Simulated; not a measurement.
# Ga2Ru2Lu, r2SCAN: a self-consistent calculation at fixed positions

Program: an electronic-structure code (development build), plane waves with its own PAW datasets. The cell is a known structure type with other elements put in, at an estimated volume. It was generated, and needn't be a real material.

## Input

Lengths are in Å, energies in eV and positions fractional. Keys for the starting density, mixing and convergence are left out.

```yaml
crystal:
  lattice:
    - [0.0, 4.048369, 0.0]
    - [4.048369, 0.0, 0.0]
    - [2.024184, 2.024184, -4.9218]
  atoms:
    - { symbol: Ga, position: [0.375, 0.375, 0.25] }
    - { symbol: Ga, position: [0.625, 0.625, 0.75] }
    - { symbol: Ru, position: [0.75, 0.25, 0.5] }
    - { symbol: Ru, position: [0.25, 0.75, 0.5] }
    - { symbol: Lu, position: [0.0, 0.0, 0.0] }
kpoints:
  mp_grid: { grid: [5, 5, 4], shift: [0.5, 0.5, 0.5] }
magnetization:
  spin_polarized: false
scf:
  occupations: { method: fermi_dirac, width: 0.1338 }
  lower_state_search: "off"
hamiltonian:
  pseudopotentials: { kind: paw }
  xc: r2scan
basis:
  ecutwfc: 500
```

## Result

- Free energy: -34107.4159 eV per cell, -6821.4832 eV per atom (its zero depends on the PAW datasets)
- Energy extrapolated to zero smearing: -34107.3047 eV per cell
- Valence electrons: 83
- k-points at the start of the run: 30
- Spin: not polarised

Electrons near each atom are the smooth valence density's integral over a sphere (radii in Å: Ga 1.40, Ru 1.40, Lu 1.40). The spheres may overlap, only waves up to 11 Å⁻¹ are summed, and the values aren't ionic charges.

| Atom | Electrons |
|---|---|
| Ga 1 | 12.89 |
| Ga 2 | 12.89 |
| Ru 3 | 15.44 |
| Ru 4 | 15.44 |
| Lu 5 | 22.85 |

Long-wave Fourier components of the smooth valence density, as its integral over the cell times exp(-iG·r), in electrons:

| h k l | d, Å | Re | Im |
|---|---|---|---|
| 0 0 1 | 4.922 | -5.21 | 0.00 |
| 0 1 1 | 3.744 | 4.83 | 0.00 |
| 0 1 0 | 3.744 | 4.83 | 0.00 |
| 1 0 0 | 3.744 | 4.83 | 0.00 |
| 1 0 1 | 3.744 | 4.83 | 0.00 |
| 1 1 1 | 2.863 | 15.9 | 0.00 |
| 1 -1 0 | 2.863 | 15.9 | 0.00 |
| 0 1 2 | 2.549 | 27.1 | 0.00 |
| 0 1 -1 | 2.549 | 27.1 | 0.00 |
| 1 0 2 | 2.549 | 27.1 | 0.00 |
| 1 0 -1 | 2.549 | 27.1 | 0.00 |
| 1 1 0 | 2.474 | 30.8 | 0.00 |
| 1 1 2 | 2.474 | 30.8 | 0.00 |
| 1 -1 -1 | 2.474 | 30.8 | 0.00 |

This state isn't known to be the ground state.
